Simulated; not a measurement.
# NiSe, LDA +U: a self-consistent calculation at fixed positions

Program: an electronic-structure code (development build), plane waves with its own PAW datasets. The cell is a known structure type with other elements put in, at an estimated volume. It was generated, and needn't be a real material.

## Input

Lengths are in Å, energies in eV and positions fractional. Keys for the starting density, mixing and convergence are left out.

```yaml
crystal:
  lattice:
    - [0.0, 2.59599535, 2.59599535]
    - [2.59599535, 0.0, 2.59599535]
    - [2.59599535, 2.59599535, 0.0]
  atoms:
    - { symbol: Ni, position: [0.0, 0.0, 0.0], spin: 2.96 }
    - { symbol: Se, position: [0.5, 0.5, 0.5] }
kpoints:
  mp_grid: { grid: [6, 6, 6], shift: [0.0, 0.0, 0.0] }
magnetization:
  spin_polarized: true
scf:
  occupations: { method: fermi_dirac, width: 0.0163 }
hamiltonian:
  pseudopotentials: { kind: paw }
  xc: lda
  hubbard:
    projectors: all-electron-ortho-atomic
    sites: [{ species: Ni, l: d, u_eff: 1.65 }]
basis:
  ecutwfc: 420
```

## Result

- Free energy: -11155.8182 eV per cell, -5577.9091 eV per atom (its zero depends on the PAW datasets)
- Valence electrons: 34
- Spin: collinear
- Total spin moment of the cell: about -0.3 μB

Electrons near each atom are the smooth valence density's integral over a sphere (radii in Å: Ni 1.38, Se 1.40). The spheres may overlap, only waves up to 11 Å⁻¹ are summed, and the values aren't ionic charges. The spin moments are the program's own, from other spheres that don't overlap.

| Atom | Electrons | Spin moment, μB |
|---|---|---|
| Ni 1 | 17.40 | -0.23 |
| Se 2 | 14.95 | -0.04 |

Eigenvalues of the Hubbard occupation matrices (spin up; spin down):

- Ni 1 3d: 0.72 0.72 0.97 0.97 0.97; 0.80 0.80 0.98 0.98 0.98

Long-wave Fourier components of the smooth valence density, as the integral over the cell of the density times exp(-iG·r), in electrons:

| h k l | d, Å | Re | Im |
|---|---|---|---|
| 0 0 1 | 2.998 | 2.77 | 0.00 |
| 0 1 0 | 2.998 | 2.77 | 0.00 |
| 1 0 0 | 2.998 | 2.77 | 0.00 |
| 1 1 1 | 2.998 | 2.77 | 0.00 |
| 0 1 1 | 2.596 | 22.4 | 0.00 |
| 1 0 1 | 2.596 | 22.4 | 0.00 |
| 1 1 0 | 2.596 | 22.4 | 0.00 |
| 0 1 -1 | 1.836 | 16.9 | 0.00 |
| 1 0 -1 | 1.836 | 16.9 | 0.00 |
| 1 1 2 | 1.836 | 16.9 | 0.00 |
| 1 -1 0 | 1.836 | 16.9 | 0.00 |
| 1 2 1 | 1.836 | 16.9 | 0.00 |
| 2 1 1 | 1.836 | 16.9 | 0.00 |
| 0 1 2 | 1.565 | 2.34 | 0.00 |

This state isn't known to be the ground state.
